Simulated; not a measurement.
# Tb2Ru4, PBE: a self-consistent calculation at fixed positions

Program: an electronic-structure code (development build), plane waves with its own PAW datasets. The cell is a known structure type with other elements put in, at an estimated volume. It was generated, and needn't be a real material.

## Input

Lengths are in Å, energies in eV and positions fractional. Keys for the starting density, mixing and convergence are left out.

```yaml
crystal:
  lattice:
    - [0.0, 3.723433, 3.723433]
    - [3.723433, 0.0, 3.723433]
    - [3.723433, 3.723433, 0.0]
  atoms:
    - { symbol: Tb, position: [0.0, 0.0, 0.0] }
    - { symbol: Tb, position: [0.25, 0.25, 0.25] }
    - { symbol: Ru, position: [0.625, 0.625, 0.625] }
    - { symbol: Ru, position: [0.125, 0.625, 0.625] }
    - { symbol: Ru, position: [0.625, 0.625, 0.125] }
    - { symbol: Ru, position: [0.625, 0.125, 0.625] }
kpoints:
  mp_grid: { grid: [4, 4, 4], shift: [0.0, 0.0, 0.0] }
magnetization:
  spin_polarized: false
scf:
  occupations: { method: fermi_dirac }
  lower_state_search: "off"
hamiltonian:
  pseudopotentials: { kind: paw }
  xc: pbe
basis:
  ecutwfc: 420
```

## Result

- Free energy: -43393.4289 eV per cell, -7232.2381 eV per atom (its zero depends on the PAW datasets)
- Energy extrapolated to zero smearing: -43392.6707 eV per cell
- Valence electrons: 102
- k-points at the start of the run: 8
- Spin: not polarised

Electrons near each atom are the smooth valence density's integral over a sphere (radii in Å: Tb 1.40, Ru 1.40). The spheres may overlap, only waves up to 11 Å⁻¹ are summed, and the values aren't ionic charges.

| Atom | Electrons |
|---|---|
| Tb 1 | 17.04 |
| Tb 2 | 17.04 |
| Ru 3 | 15.33 |
| Ru 4 | 15.33 |
| Ru 5 | 15.33 |
| Ru 6 | 15.33 |

Long-wave Fourier components of the smooth valence density, as the integral over the cell of the density times exp(-iG·r), in electrons:

| h k l | d, Å | Re | Im |
|---|---|---|---|
| 0 0 1 | 4.300 | -2.93 | 2.93 |
| 0 1 0 | 4.300 | -2.93 | 2.93 |
| 1 0 0 | 4.300 | -2.93 | 2.93 |
| 1 1 1 | 4.300 | -2.93 | -2.93 |
| 0 1 -1 | 2.633 | 20.7 | 0.00 |
| 1 0 -1 | 2.633 | 20.7 | 0.00 |
| 1 2 1 | 2.633 | 20.7 | 0.00 |
| 1 -1 0 | 2.633 | 20.7 | 0.00 |
| 2 1 1 | 2.633 | 20.7 | 0.00 |
| 1 1 2 | 2.633 | 20.7 | 0.00 |
| 0 2 1 | 2.245 | 18.6 | 18.6 |
| 2 0 1 | 2.245 | 18.6 | 18.6 |
| 0 1 2 | 2.245 | 18.6 | 18.6 |
| 1 0 2 | 2.245 | 18.6 | 18.6 |

This state isn't known to be the ground state. Spin polarisation was switched off, and a magnetic state may lie much lower.
